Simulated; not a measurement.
# Yb2S4Rb2, PBE: a self-consistent calculation at fixed positions

Program: an electronic-structure code (development build), plane waves with its own PAW datasets. The cell is disordered. It was generated, and needn't be a real material.

## Input

Lengths are in Å, energies in eV and positions fractional. Keys for the starting density, mixing and convergence are left out.

```yaml
crystal:
  lattice:
    - [5.633001, 0.552162, -1.708825]
    - [0.289292, 6.301772, 0.291115]
    - [0.286064, 0.96839, 5.902362]
  atoms:
    - { symbol: Yb, position: [0.476068, 0.115095, 0.289518] }
    - { symbol: Yb, position: [0.021156, 0.507082, 0.193892] }
    - { symbol: S, position: [0.106051, 0.478048, 0.735241] }
    - { symbol: S, position: [0.97493, 0.007483, 0.317329] }
    - { symbol: S, position: [0.360739, 0.703421, 0.430389] }
    - { symbol: S, position: [0.734393, 0.71953, 0.727296] }
    - { symbol: Rb, position: [0.262847, 0.890386, 0.822774] }
    - { symbol: Rb, position: [0.715222, 0.238997, 0.812982] }
kpoints:
  mp_grid: { grid: [3, 3, 3], shift: [0.5, 0.5, 0.0] }
magnetization:
  spin_polarized: false
scf:
  occupations: { method: fermi_dirac }
  lower_state_search: "off"
hamiltonian:
  pseudopotentials: { kind: paw }
  xc: pbe
basis:
  ecutwfc: 420
```

## Result

- Free energy: -37737.1450 eV per cell, -4717.1431 eV per atom (its zero depends on the PAW datasets)
- Energy extrapolated to zero smearing: -37737.0259 eV per cell
- Valence electrons: 90
- k-points at the start of the run: 14
- Spin: not polarised

Electrons near each atom are the smooth valence density's integral over a sphere (radii in Å: Yb 1.40, S 1.32, Rb 1.40). The spheres may overlap, only waves up to 11 Å⁻¹ are summed, and the values aren't ionic charges.

| Atom | Electrons |
|---|---|
| Yb 1 | 22.02 |
| Yb 2 | 22.00 |
| S 3 | 5.24 |
| S 4 | 5.25 |
| S 5 | 5.27 |
| S 6 | 5.25 |
| Rb 7 | 7.56 |
| Rb 8 | 7.56 |

Long-wave Fourier components of the smooth valence density, as the integral over the cell of the density times exp(-iG·r), in electrons:

| h k l | d, Å | Re | Im |
|---|---|---|---|
| 0 1 0 | 6.076 | -1.63 | -6.96 |
| 1 0 0 | 5.669 | 3.16 | -7.23 |
| 0 0 1 | 5.658 | 0.32 | -24.3 |
| 0 1 1 | 4.763 | -20.4 | -1.16 |
| 1 0 -1 | 4.648 | 19.2 | 2.69 |
| 1 1 0 | 4.573 | -26.2 | 10.6 |
| 1 -1 0 | 3.818 | -36.6 | -10.8 |
| 1 -1 -1 | 3.793 | 1.21 | -20.4 |
| 0 1 -1 | 3.712 | 2.87 | -1.44 |
| 1 1 -1 | 3.598 | -16.7 | -29.3 |
| 1 0 1 | 3.571 | 3.58 | 0.74 |
| 1 1 1 | 3.516 | 11.0 | 26.0 |
| 0 2 0 | 3.038 | 15.8 | -16.3 |
| 0 2 1 | 3.000 | -16.2 | -15.2 |

This state isn't known to be the ground state.
